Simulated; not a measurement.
# O8InMo2Rb, a composed functional: a self-consistent calculation at fixed positions

Program: an electronic-structure code (development build), plane waves with its own PAW datasets. The cell is a known structure type with other elements put in, at an estimated volume. It was generated, and needn't be a real material.

## Input

Lengths are in Å, energies in eV and positions fractional. Keys for the starting density, mixing and convergence are left out.

```yaml
crystal:
  lattice:
    - [5.88100721, 0.0, 0.0]
    - [-2.9405036, 5.09310365, 0.0]
    - [0.0, 0.0, 7.65135217]
  atoms:
    - { symbol: O, position: [0.3333, 0.6667, 0.5] }
    - { symbol: O, position: [0.6667, 0.3333, 0.5] }
    - { symbol: In, position: [0.0, 0.0, 0.0] }
    - { symbol: Mo, position: [0.3333, 0.6667, 0.244] }
    - { symbol: Mo, position: [0.6667, 0.3333, 0.756] }
    - { symbol: O, position: [0.16, 0.84, 0.19] }
    - { symbol: O, position: [0.16, 0.32, 0.19] }
    - { symbol: O, position: [0.68, 0.84, 0.19] }
    - { symbol: O, position: [0.84, 0.16, 0.81] }
    - { symbol: O, position: [0.32, 0.16, 0.81] }
    - { symbol: O, position: [0.84, 0.68, 0.81] }
    - { symbol: Rb, position: [0.0, 0.0, 0.5] }
kpoints:
  mp_grid: { grid: [4, 4, 3], shift: [0.0, 0.0, 0.0] }
magnetization:
  spin_polarized: false
scf:
  occupations: { method: fermi_dirac, width: 0.0373 }
  lower_state_search: "off"
hamiltonian:
  pseudopotentials: { kind: paw }
  xc: { exchange: { pbe: 0.72, rpw86: 0.28 }, correlation: pbe }
basis:
  ecutwfc: 420
```

## Result

- Free energy: -23378.4643 eV per cell, -1948.2054 eV per atom (its zero depends on the PAW datasets)
- Energy extrapolated to zero smearing: -23378.4643 eV per cell
- Valence electrons: 98
- k-points at the start of the run: 17
- Spin: not polarised

Electrons near each atom are the smooth valence density's integral over a sphere (radii in Å: O 0.95, In 1.40, Mo 1.40, Rb 1.40). The spheres may overlap, only waves up to 11 Å⁻¹ are summed, and the values aren't ionic charges.

| Atom | Electrons |
|---|---|
| O 1 | 5.47 |
| O 2 | 5.47 |
| In 3 | 11.44 |
| Mo 4 | 13.62 |
| Mo 5 | 13.62 |
| O 6 | 5.70 |
| O 7 | 5.70 |
| O 8 | 5.70 |
| O 9 | 5.70 |
| O 10 | 5.70 |
| O 11 | 5.70 |
| Rb 12 | 7.47 |

Long-wave Fourier components of the smooth valence density, as its integral over the cell times exp(-iG·r), in electrons:

| h k l | d, Å | Re | Im |
|---|---|---|---|
| 0 0 1 | 7.651 | 5.71 | 0.00 |
| 1 0 0 | 5.093 | 7.62 | 0.00 |
| 0 1 0 | 5.093 | 7.62 | 0.00 |
| 1 -1 0 | 5.093 | 7.60 | 0.00 |
| 1 0 1 | 4.240 | -13.6 | 0.00 |
| 1 0 -1 | 4.240 | 35.4 | 0.00 |
| 0 1 1 | 4.240 | 35.4 | 0.00 |
| 0 1 -1 | 4.240 | -13.6 | 0.00 |
| 1 -1 1 | 4.240 | 35.4 | 0.00 |
| 1 -1 -1 | 4.240 | -13.6 | 0.00 |
| 0 0 2 | 3.826 | -16.1 | 0.00 |
| 1 0 2 | 3.059 | 4.87 | 0.00 |
| 1 0 -2 | 3.059 | 16.6 | 0.00 |
| 0 1 2 | 3.059 | 16.6 | 0.00 |

This state isn't known to be the ground state.
